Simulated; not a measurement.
# LuYb, PBE: a self-consistent calculation at fixed positions

Program: an electronic-structure code (development build), plane waves with its own PAW datasets. The cell is a known structure type with other elements put in, then strained and with its atoms displaced. It was generated, and needn't be a real material.

## Input

Lengths are in Å, energies in eV and positions fractional. Keys for the starting density, mixing and convergence are left out.

```yaml
crystal:
  lattice:
    - [3.707565, 0.032036, 0.012052]
    - [0.032036, 3.693989, 0.000359]
    - [0.012052, 0.000359, 3.701166]
  atoms:
    - { symbol: Lu, position: [0.014962, 0.945289, 0.009251] }
    - { symbol: Yb, position: [0.487645, 0.497724, 0.557832] }
kpoints:
  mp_grid: { grid: [5, 5, 5], shift: [0.5, 0.5, 0.5] }
magnetization:
  spin_polarized: false
scf:
  occupations: { method: fermi_dirac }
  lower_state_search: "off"
hamiltonian:
  pseudopotentials: { kind: paw }
  xc: pbe
basis:
  ecutwfc: 420
```

## Result

- Free energy: -28526.8102 eV per cell, -14263.4051 eV per atom (its zero depends on the PAW datasets)
- Energy extrapolated to zero smearing: -28526.7578 eV per cell
- Valence electrons: 49
- k-points at the start of the run: 63
- Spin: not polarised

Electrons near each atom are the smooth valence density's integral over a sphere (radii in Å: Lu 1.40, Yb 1.40). The spheres may overlap, only waves up to 11 Å⁻¹ are summed, and the values aren't ionic charges.

| Atom | Electrons |
|---|---|
| Lu 1 | 23.03 |
| Yb 2 | 22.25 |

Long-wave Fourier components of the smooth valence density, as its integral over the cell times exp(-iG·r), in electrons:

| h k l | d, Å | Re | Im |
|---|---|---|---|
| 1 0 0 | 3.707 | 0.77 | -3.22 |
| 0 0 1 | 3.701 | 1.97 | 5.41 |
| 0 1 0 | 3.694 | -0.32 | 6.18 |
| 1 1 0 | 2.639 | 30.3 | 5.29 |
| 1 0 1 | 2.628 | 30.0 | -6.63 |
| 0 1 1 | 2.615 | 29.1 | -0.71 |
| 0 1 -1 | 2.614 | 28.4 | 11.7 |
| 1 0 -1 | 2.611 | 29.2 | 5.84 |
| 1 -1 0 | 2.594 | 29.0 | -5.67 |
| 1 1 1 | 2.154 | 0.88 | 6.01 |
| 1 1 -1 | 2.144 | 1.33 | -1.55 |
| 1 -1 1 | 2.129 | -0.39 | -2.61 |
| 1 -1 -1 | 2.120 | 0.84 | -10.1 |
| 2 0 0 | 1.853 | 22.3 | -0.47 |

This state isn't known to be the ground state.
